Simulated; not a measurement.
# B4Co4La2, r2SCAN: a self-consistent calculation at fixed positions

Program: an electronic-structure code (development build), plane waves with its own PAW datasets. The cell is a known structure type with other elements put in, then strained and with its atoms displaced. It was generated, and needn't be a real material.

## Input

Lengths are in Å, energies in eV and positions fractional. Keys for the starting density, mixing and convergence are left out.

```yaml
crystal:
  lattice:
    - [-0.011664, 4.454468, 2.781997]
    - [0.022347, -4.477735, 2.819013]
    - [5.447325, -0.008117, -2.790635]
  atoms:
    - { symbol: B, position: [0.684448, 0.791716, 0.233403] }
    - { symbol: B, position: [0.069015, 0.441422, 0.239822] }
    - { symbol: B, position: [0.297886, 0.20961, 0.739852] }
    - { symbol: B, position: [0.936582, 0.546429, 0.746831] }
    - { symbol: Co, position: [0.749869, 0.506573, 0.99154] }
    - { symbol: Co, position: [0.020111, 0.776371, 0.495163] }
    - { symbol: Co, position: [0.257598, 0.503575, 0.009898] }
    - { symbol: Co, position: [0.999148, 0.251931, 0.503483] }
    - { symbol: La, position: [0.364244, 0.115942, 0.243571] }
    - { symbol: La, position: [0.624767, 0.892565, 0.765832] }
kpoints:
  mp_grid: { grid: [4, 4, 4], shift: [0.5, 0.5, 0.0] }
magnetization:
  spin_polarized: false
scf:
  occupations: { method: gaussian, width: 0.1602 }
  lower_state_search: "off"
hamiltonian:
  pseudopotentials: { kind: paw }
  xc: r2scan
basis:
  ecutwfc: 500
```

## Result

- Free energy: -33684.5438 eV per cell, -3368.4544 eV per atom (its zero depends on the PAW datasets)
- Energy extrapolated to zero smearing: -33684.5055 eV per cell
- Valence electrons: 102
- k-points at the start of the run: 32
- Spin: not polarised

Electrons near each atom are the smooth valence density's integral over a sphere (radii in Å: B 1.15, Co 1.39, La 1.40). The spheres may overlap, only waves up to 11 Å⁻¹ are summed, and the values aren't ionic charges.

| Atom | Electrons |
|---|---|
| B 1 | 2.88 |
| B 2 | 2.85 |
| B 3 | 2.91 |
| B 4 | 2.79 |
| Co 5 | 17.30 |
| Co 6 | 17.12 |
| Co 7 | 17.44 |
| Co 8 | 17.22 |
| La 9 | 8.25 |
| La 10 | 8.26 |

Long-wave Fourier components of the smooth valence density, as its integral over the cell times exp(-iG·r), in electrons:

| h k l | d, Å | Re | Im |
|---|---|---|---|
| 0 0 1 | 5.452 | 1.25 | -0.29 |
| 1 -1 0 | 4.466 | 1.01 | 0.36 |
| 0 1 0 | 4.376 | -20.0 | 0.31 |
| 0 1 -1 | 4.353 | -25.9 | 1.46 |
| 1 0 -1 | 4.339 | -21.4 | 2.45 |
| 1 0 0 | 4.336 | 21.9 | -2.24 |
| 1 -1 -1 | 3.468 | 5.32 | 1.20 |
| 1 -1 1 | 3.442 | -4.11 | -0.07 |
| 0 1 1 | 2.900 | -28.9 | 1.44 |
| 1 0 -2 | 2.883 | 31.2 | -1.04 |
| 1 0 1 | 2.881 | -31.2 | 1.78 |
| 0 1 -2 | 2.880 | -24.6 | 0.10 |
| 1 1 -1 | 2.800 | -4.86 | 0.67 |
| 0 0 2 | 2.726 | 36.3 | -0.28 |

This state isn't known to be the ground state.
